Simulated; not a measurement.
# Ba2Br2F2, PBEsol with spin-orbit coupling: a self-consistent calculation at fixed positions

Program: an electronic-structure code (development build), plane waves with its own PAW datasets. The cell matches entry 9011174 of the Crystallography Open Database, at 0.991 times its volume per atom.

## Input

Lengths are in Å, energies in eV and positions fractional. Keys for the starting density, mixing and convergence are left out.

```yaml
crystal:
  lattice:
    - [4.495007, 0.0, 0.0]
    - [0.0, 4.495007, 0.0]
    - [0.0, 0.0, 7.419554]
  atoms:
    - { symbol: Ba, position: [0.25, 0.25, 0.1911] }
    - { symbol: Ba, position: [0.75, 0.75, 0.8089] }
    - { symbol: Br, position: [0.25, 0.25, 0.6497] }
    - { symbol: Br, position: [0.75, 0.75, 0.3503] }
    - { symbol: F, position: [0.75, 0.25, 0.0] }
    - { symbol: F, position: [0.25, 0.75, 0.0] }
kpoints:
  mp_grid: { grid: [4, 4, 3], shift: [0.0, 0.0, 0.5] }
magnetization:
  noncollinear: true
  spin_orbit: true
scf:
  occupations: { method: gaussian, width: 0.0223 }
hamiltonian:
  pseudopotentials: { kind: paw_fr }
  xc: pbesol
total_charge: 2
basis:
  ecutwfc: 420
```

## Result

- Free energy: -18830.8859 eV per cell, -3138.4810 eV per atom (its zero depends on the PAW datasets)
- Energy extrapolated to zero smearing: -18830.8838 eV per cell
- Valence electrons: 46
- k-points at the start of the run: 12
- Spin: spinor wavefunctions, with every site's spin moment under 0.01 μB

Electrons near each atom are the smooth valence density's integral over a sphere (radii in Å: Ba 1.40, Br 1.40, F 0.96). The spheres may overlap, only waves up to 11 Å⁻¹ are summed, and the values aren't ionic charges.

| Atom | Electrons |
|---|---|
| Ba 1 | 7.26 |
| Ba 2 | 7.26 |
| Br 3 | 5.69 |
| Br 4 | 5.69 |
| F 5 | 6.61 |
| F 6 | 6.61 |

Long-wave Fourier components of the smooth valence density, as its integral over the cell times exp(-iG·r), in electrons:

| h k l | d, Å | Re | Im |
|---|---|---|---|
| 0 0 1 | 7.420 | 12.4 | 0.00 |
| 0 1 1 | 3.845 | -2.90 | 0.00 |
| 0 1 -1 | 3.845 | 2.90 | 0.00 |
| 1 0 1 | 3.845 | -2.90 | 0.00 |
| 1 0 -1 | 3.845 | 2.90 | 0.00 |
| 0 0 2 | 3.710 | 2.77 | 0.00 |
| 1 1 0 | 3.178 | -2.36 | 0.00 |
| 1 -1 0 | 3.178 | 2.36 | 0.00 |
| 1 1 1 | 2.922 | 11.6 | 0.00 |
| 1 1 -1 | 2.922 | 11.6 | 0.00 |
| 1 -1 1 | 2.922 | -11.6 | 0.00 |
| 1 -1 -1 | 2.922 | -11.6 | 0.00 |
| 0 1 2 | 2.861 | -9.01 | 0.00 |
| 0 1 -2 | 2.861 | 9.01 | 0.00 |

A later search on this cell and these settings reached a lower state, so the state above isn't the ground state.
